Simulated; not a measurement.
# Li4O8H2, PBE: a self-consistent calculation at fixed positions

Program: an electronic-structure code (development build), plane waves with its own PAW datasets. The cell is a known structure type with other elements put in, then strained and with its atoms displaced. It was generated, and needn't be a real material.

## Input

Lengths are in Å, energies in eV and positions fractional. Keys for the starting density, mixing and convergence are left out.

```yaml
crystal:
  lattice:
    - [4.678466, 2.849809, 0.016316]
    - [4.716319, -2.911816, 0.028904]
    - [0.025539, 0.010236, -4.771273]
  atoms:
    - { symbol: Li, position: [0.637733, 0.951239, 0.758988] }
    - { symbol: Li, position: [0.057183, 0.343655, 0.763879] }
    - { symbol: Li, position: [0.363364, 0.057699, 0.243414] }
    - { symbol: Li, position: [0.952257, 0.631631, 0.24766] }
    - { symbol: O, position: [0.286312, 0.987662, 0.875031] }
    - { symbol: O, position: [0.003896, 0.7342, 0.626826] }
    - { symbol: O, position: [0.710994, 0.009891, 0.134595] }
    - { symbol: O, position: [0.975359, 0.270529, 0.386394] }
    - { symbol: H, position: [0.337845, 0.684353, 0.732297] }
    - { symbol: H, position: [0.659923, 0.332853, 0.244072] }
    - { symbol: O, position: [0.492879, 0.291728, 0.575748] }
    - { symbol: O, position: [0.717354, 0.487855, 0.939817] }
    - { symbol: O, position: [0.502609, 0.710608, 0.434337] }
    - { symbol: O, position: [0.287732, 0.487688, 0.054088] }
kpoints:
  mp_grid: { grid: [4, 4, 4], shift: [0.0, 0.5, 0.5] }
magnetization:
  spin_polarized: false
scf:
  occupations: { method: fermi_dirac }
  lower_state_search: "off"
hamiltonian:
  pseudopotentials: { kind: paw }
  xc: pbe
basis:
  ecutwfc: 420
```

## Result

- Free energy: -5366.0579 eV per cell, -383.2898 eV per atom (its zero depends on the PAW datasets)
- Energy extrapolated to zero smearing: -5365.6829 eV per cell
- Valence electrons: 62
- k-points at the start of the run: 32
- Spin: not polarised

Electrons near each atom are the smooth valence density's integral over a sphere (radii in Å: Li 1.40, O 0.95, H 0.66). The spheres may overlap, only waves up to 11 Å⁻¹ are summed, and the values aren't ionic charges.

| Atom | Electrons |
|---|---|
| Li 1 | 3.95 |
| Li 2 | 3.84 |
| Li 3 | 3.85 |
| Li 4 | 3.63 |
| O 5 | 5.36 |
| O 6 | 5.30 |
| O 7 | 5.34 |
| O 8 | 5.30 |
| H 9 | 0.35 |
| H 10 | 0.35 |
| O 11 | 5.22 |
| O 12 | 5.24 |
| O 13 | 5.23 |
| O 14 | 5.24 |

Long-wave Fourier components of the smooth valence density, as its integral over the cell times exp(-iG·r), in electrons:

| h k l | d, Å | Re | Im |
|---|---|---|---|
| 0 1 0 | 4.940 | -2.85 | -1.01 |
| 1 0 0 | 4.883 | -4.16 | 0.43 |
| 0 0 1 | 4.771 | 0.35 | 0.60 |
| 1 1 0 | 4.697 | -3.81 | -0.02 |
| 0 1 -1 | 3.438 | 2.84 | -0.64 |
| 0 1 1 | 3.426 | -1.25 | -0.74 |
| 1 0 1 | 3.419 | 1.45 | -0.41 |
| 1 0 -1 | 3.406 | -5.00 | -0.72 |
| 1 1 1 | 3.348 | -1.36 | 0.50 |
| 1 1 -1 | 3.346 | -1.13 | 0.04 |
| 1 -1 0 | 2.881 | -3.12 | -0.16 |
| 1 2 0 | 2.767 | -6.93 | -0.25 |
| 2 1 0 | 2.736 | -4.48 | 0.11 |
| 1 -1 1 | 2.471 | 8.01 | 0.15 |

This state isn't known to be the ground state.
